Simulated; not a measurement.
# O6Cu3LuBa2, a composed functional: a self-consistent calculation at fixed positions

Program: an electronic-structure code (development build), plane waves with its own PAW datasets. The cell is a slab in vacuum. It was generated, and needn't be a real material.

## Input

Lengths are in Å, energies in eV and positions fractional. Keys for the starting density, mixing and convergence are left out.

```yaml
crystal:
  lattice:
    - [12.035668, 0.0, 0.0]
    - [0.011597, 3.930519, 0.0]
    - [0.0, 0.0, 16.767287]
  atoms:
    - { symbol: O, position: [0.150709, 0.006531, 0.058316] }
    - { symbol: O, position: [0.846433, 0.985937, 0.059551] }
    - { symbol: Cu, position: [0.362535, 0.003591, 0.055997] }
    - { symbol: Cu, position: [0.63286, 0.994029, 0.05955] }
    - { symbol: Lu, position: [0.50751, 0.499293, 0.171279] }
    - { symbol: Ba, position: [0.197436, 0.501816, 0.169045] }
    - { symbol: Ba, position: [0.8052, 0.494073, 0.173776] }
    - { symbol: Cu, position: [0.000581, 0.006123, 0.060376] }
    - { symbol: O, position: [0.388847, 0.978636, 0.173828] }
    - { symbol: O, position: [0.385118, 0.505306, 0.05804] }
    - { symbol: O, position: [0.61779, 0.005313, 0.171464] }
    - { symbol: O, position: [0.616002, 0.499979, 0.059033] }
kpoints:
  mp_grid: { grid: [2, 5, 1], shift: [0.5, 0.0, 0.0] }
magnetization:
  spin_polarized: false
scf:
  occupations: { method: fermi_dirac, width: 0.0106 }
  lower_state_search: "off"
hamiltonian:
  pseudopotentials: { kind: paw }
  xc: { exchange: r2scan, correlation: pbe }
basis:
  ecutwfc: 500
```

## Result

- Free energy: -49972.3057 eV per cell, -4164.3588 eV per atom (its zero depends on the PAW datasets)
- Energy extrapolated to zero smearing: -49972.3026 eV per cell
- Valence electrons: 138
- k-points at the start of the run: 5
- Spin: not polarised

Electrons near each atom are the smooth valence density's integral over a sphere (radii in Å: O 0.95, Cu 1.40, Lu 1.40, Ba 1.40). The spheres may overlap, only waves up to 11 Å⁻¹ are summed, and the values aren't ionic charges.

| Atom | Electrons |
|---|---|
| O 1 | 5.59 |
| O 2 | 5.56 |
| Cu 3 | 18.50 |
| Cu 4 | 18.70 |
| Lu 5 | 22.81 |
| Ba 6 | 7.34 |
| Ba 7 | 7.33 |
| Cu 8 | 18.92 |
| O 9 | 5.62 |
| O 10 | 5.61 |
| O 11 | 5.67 |
| O 12 | 5.64 |

Long-wave Fourier components of the smooth valence density, as its integral over the cell times exp(-iG·r), in electrons:

| h k l | d, Å | Re | Im |
|---|---|---|---|
| 0 0 1 | 16.767 | 102 | -77.6 |
| 1 0 0 | 12.036 | -35.1 | 0.93 |
| 1 0 1 | 9.777 | -18.7 | 26.3 |
| 1 0 -1 | 9.777 | -21.5 | -26.3 |
| 0 0 2 | 8.384 | 29.5 | -96.2 |
| 1 0 2 | 6.879 | 9.83 | 24.8 |
| 1 0 -2 | 6.879 | 7.50 | -28.1 |
| 2 0 0 | 6.018 | 22.8 | -2.24 |
| 2 0 1 | 5.664 | 13.5 | -16.1 |
| 2 0 -1 | 5.664 | 17.5 | 13.6 |
| 0 0 3 | 5.589 | -13.7 | -62.6 |
| 1 0 3 | 5.069 | 20.8 | 1.33 |
| 1 0 -3 | 5.069 | 21.4 | -5.64 |
| 2 0 2 | 4.889 | -2.25 | -16.8 |

This state isn't known to be the ground state.
